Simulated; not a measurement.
# Ni2YbGe2, r2SCAN: a self-consistent calculation at fixed positions

Program: an electronic-structure code (development build), plane waves with its own PAW datasets. The cell is a known structure type with other elements put in, at an estimated volume. It was generated, and needn't be a real material.

## Input

Lengths are in Å, energies in eV and positions fractional. Keys for the starting density, mixing and convergence are left out.

```yaml
crystal:
  lattice:
    - [0.0, 4.070298, 0.0]
    - [4.070298, 0.0, 0.0]
    - [2.035149, 2.035149, -4.659424]
  atoms:
    - { symbol: Ni, position: [0.75, 0.25, 0.5] }
    - { symbol: Ni, position: [0.25, 0.75, 0.5] }
    - { symbol: Yb, position: [0.0, 0.0, 0.0] }
    - { symbol: Ge, position: [0.375, 0.375, 0.25] }
    - { symbol: Ge, position: [0.625, 0.625, 0.75] }
kpoints:
  mp_grid: { grid: [5, 5, 4], shift: [0.0, 0.0, 0.5] }
magnetization:
  spin_polarized: false
scf:
  occupations: { method: fermi_dirac }
  lower_state_search: standard
hamiltonian:
  pseudopotentials: { kind: paw }
  xc: r2scan
basis:
  ecutwfc: 500
```

## Result

- Free energy: -34105.2770 eV per cell, -6821.0554 eV per atom (its zero depends on the PAW datasets)
- Energy extrapolated to zero smearing: -34105.1851 eV per cell
- Valence electrons: 88
- k-points at the start of the run: 30
- Spin: not polarised

Electrons near each atom are the smooth valence density's integral over a sphere (radii in Å: Ni 1.38, Yb 1.40, Ge 1.40). The spheres may overlap, only waves up to 11 Å⁻¹ are summed, and the values aren't ionic charges.

| Atom | Electrons |
|---|---|
| Ni 1 | 17.86 |
| Ni 2 | 17.86 |
| Yb 3 | 22.14 |
| Ge 4 | 13.41 |
| Ge 5 | 13.41 |

Long-wave Fourier components of the smooth valence density, as its integral over the cell times exp(-iG·r), in electrons:

| h k l | d, Å | Re | Im |
|---|---|---|---|
| 0 0 1 | 4.659 | -11.8 | 0.00 |
| 0 1 0 | 3.730 | 3.06 | 0.00 |
| 0 1 1 | 3.730 | 3.06 | 0.00 |
| 1 0 0 | 3.730 | 3.06 | 0.00 |
| 1 0 1 | 3.730 | 3.06 | 0.00 |
| 1 1 1 | 2.878 | 8.14 | 0.00 |
| 1 -1 0 | 2.878 | 8.14 | 0.00 |
| 0 1 2 | 2.469 | 26.5 | 0.00 |
| 0 1 -1 | 2.469 | 26.5 | 0.00 |
| 1 0 2 | 2.469 | 26.5 | 0.00 |
| 1 0 -1 | 2.469 | 26.5 | 0.00 |
| 1 1 0 | 2.449 | 38.7 | 0.00 |
| 1 1 2 | 2.449 | 38.7 | 0.00 |
| 1 -1 1 | 2.449 | 38.7 | 0.00 |

This state isn't known to be the ground state.
